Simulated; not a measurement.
# O2S2La2Cu2, r2SCAN +U: a self-consistent calculation at fixed positions

Program: an electronic-structure code (development build), plane waves with its own PAW datasets. The cell matches entry 1532334 of the Crystallography Open Database, at 1.018 times its volume per atom.

## Input

Lengths are in Å, energies in eV and positions fractional. Keys for the starting density, mixing and convergence are left out.

```yaml
crystal:
  lattice:
    - [4.02040151, 0.0, 0.0]
    - [0.0, 4.02040151, 0.0]
    - [0.0, 0.0, 8.56890547]
  atoms:
    - { symbol: O, position: [0.25, 0.75, 0.0] }
    - { symbol: O, position: [0.75, 0.25, 0.0] }
    - { symbol: S, position: [0.25, 0.25, 0.661] }
    - { symbol: S, position: [0.75, 0.75, 0.339] }
    - { symbol: La, position: [0.25, 0.25, 0.1478] }
    - { symbol: La, position: [0.75, 0.75, 0.8522] }
    - { symbol: Cu, position: [0.25, 0.75, 0.5] }
    - { symbol: Cu, position: [0.75, 0.25, 0.5] }
kpoints:
  mp_grid: { grid: [5, 5, 2], shift: [0.5, 0.5, 0.0] }
magnetization:
  spin_polarized: false
scf:
  occupations: { method: fermi_dirac }
hamiltonian:
  pseudopotentials: { kind: paw }
  xc: r2scan
  hubbard:
    projectors: all-electron-ortho-atomic
    sites: [{ species: Cu, l: d, u_eff: 2.71 }]
basis:
  ecutwfc: 500
```

## Result

- Free energy: -28753.1270 eV per cell, -3594.1409 eV per atom (its zero depends on the PAW datasets)
- Energy extrapolated to zero smearing: -28753.1270 eV per cell
- Valence electrons: 84
- k-points at the start of the run: 12
- Spin: not polarised

Electrons near each atom are the smooth valence density's integral over a sphere (radii in Å: O 0.95, S 1.32, La 1.40, Cu 1.40). The spheres may overlap, only waves up to 11 Å⁻¹ are summed, and the values aren't ionic charges.

| Atom | Electrons |
|---|---|
| O 1 | 5.75 |
| O 2 | 5.75 |
| S 3 | 5.44 |
| S 4 | 5.44 |
| La 5 | 8.26 |
| La 6 | 8.26 |
| Cu 7 | 18.50 |
| Cu 8 | 18.50 |

Eigenvalues of the Hubbard occupation matrices (for one spin):

- Cu 7 3d: 0.98 0.98 0.98 0.99 0.99
- Cu 8 3d: 0.98 0.98 0.98 0.99 0.99

Long-wave Fourier components of the smooth valence density, as its integral over the cell times exp(-iG·r), in electrons:

| h k l | d, Å | Re | Im |
|---|---|---|---|
| 0 0 1 | 8.569 | -19.3 | 0.00 |
| 0 0 2 | 4.285 | 36.6 | 0.00 |
| 0 1 1 | 3.640 | -2.53 | 0.00 |
| 0 1 -1 | 3.640 | 2.53 | 0.00 |
| 1 0 1 | 3.640 | -2.53 | 0.00 |
| 1 0 -1 | 3.640 | 2.53 | 0.00 |
| 0 1 2 | 2.932 | -12.0 | 0.00 |
| 0 1 -2 | 2.932 | 12.0 | 0.00 |
| 1 0 2 | 2.932 | -12.0 | 0.00 |
| 1 0 -2 | 2.932 | 12.0 | 0.00 |
| 0 0 3 | 2.856 | -21.9 | 0.00 |
| 1 1 0 | 2.843 | 25.3 | 0.00 |
| 1 -1 0 | 2.843 | -25.3 | 0.00 |
| 1 1 1 | 2.698 | -21.0 | 0.00 |

This state isn't known to be the ground state.
